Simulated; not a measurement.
# Cs2F6Co, LDA: a self-consistent calculation at fixed positions

Program: an electronic-structure code (development build), plane waves with its own PAW datasets. The cell is a crystal's, with a point defect. It was generated, and needn't be a real material.

## Input

Lengths are in Å, energies in eV and positions fractional. Keys for the starting density, mixing and convergence are left out.

```yaml
crystal:
  lattice:
    - [-0.016309, 4.412864, 4.381055]
    - [4.385047, -0.014773, 4.379519]
    - [4.372849, 4.39913, -0.002575]
  atoms:
    - { symbol: Cs, position: [0.251556, 0.243457, 0.240867] }
    - { symbol: Cs, position: [0.7271, 0.762782, 0.753482] }
    - { symbol: F, position: [0.820648, 0.175553, 0.201951] }
    - { symbol: F, position: [0.216036, 0.816391, 0.183955] }
    - { symbol: F, position: [0.188206, 0.81907, 0.830821] }
    - { symbol: Co, position: [0.810541, 0.203692, 0.799714] }
    - { symbol: F, position: [0.172187, 0.236849, 0.781165] }
    - { symbol: F, position: [0.832676, 0.806671, 0.178693] }
    - { symbol: F, position: [0.016169, 0.981651, 0.008865] }
kpoints:
  mp_grid: { grid: [4, 4, 4], shift: [0.5, 0.0, 0.0] }
magnetization:
  spin_polarized: false
scf:
  occupations: { method: fermi_dirac }
  lower_state_search: "off"
hamiltonian:
  pseudopotentials: { kind: paw }
  xc: lda
basis:
  ecutwfc: 420
```

## Result

- Free energy: -20820.0079 eV per cell, -2313.3342 eV per atom (its zero depends on the PAW datasets)
- Energy extrapolated to zero smearing: -20819.7738 eV per cell
- Valence electrons: 77
- k-points at the start of the run: 32
- Spin: not polarised

Electrons near each atom are the smooth valence density's integral over a sphere (radii in Å: Cs 1.40, F 0.96, Co 1.39). The spheres may overlap, only waves up to 11 Å⁻¹ are summed, and the values aren't ionic charges.

| Atom | Electrons |
|---|---|
| Cs 1 | 6.67 |
| Cs 2 | 6.68 |
| F 3 | 6.59 |
| F 4 | 6.64 |
| F 5 | 6.67 |
| Co 6 | 16.36 |
| F 7 | 6.61 |
| F 8 | 6.66 |
| F 9 | 6.81 |

Long-wave Fourier components of the smooth valence density, as the integral over the cell of the density times exp(-iG·r), in electrons:

| h k l | d, Å | Re | Im |
|---|---|---|---|
| 1 0 0 | 5.086 | 23.7 | 6.54 |
| 0 1 0 | 5.083 | 22.2 | -8.04 |
| 0 0 1 | 5.065 | 22.9 | 7.81 |
| 1 1 1 | 5.061 | 23.6 | 6.10 |
| 1 0 1 | 4.413 | 4.02 | 3.61 |
| 0 1 1 | 4.387 | 20.7 | 0.56 |
| 1 1 0 | 4.382 | 19.2 | -1.71 |
| 1 -1 0 | 3.122 | 0.32 | 5.91 |
| 0 1 -1 | 3.110 | -1.16 | 1.19 |
| 2 1 1 | 3.109 | 1.22 | 5.63 |
| 1 0 -1 | 3.102 | 14.6 | -1.41 |
| 1 1 2 | 3.101 | 1.13 | 7.90 |
| 1 2 1 | 3.099 | 13.7 | 0.16 |
| 2 0 1 | 2.663 | 1.31 | -3.33 |

This state isn't known to be the ground state. Spin polarisation was switched off, and a magnetic state may lie much lower.
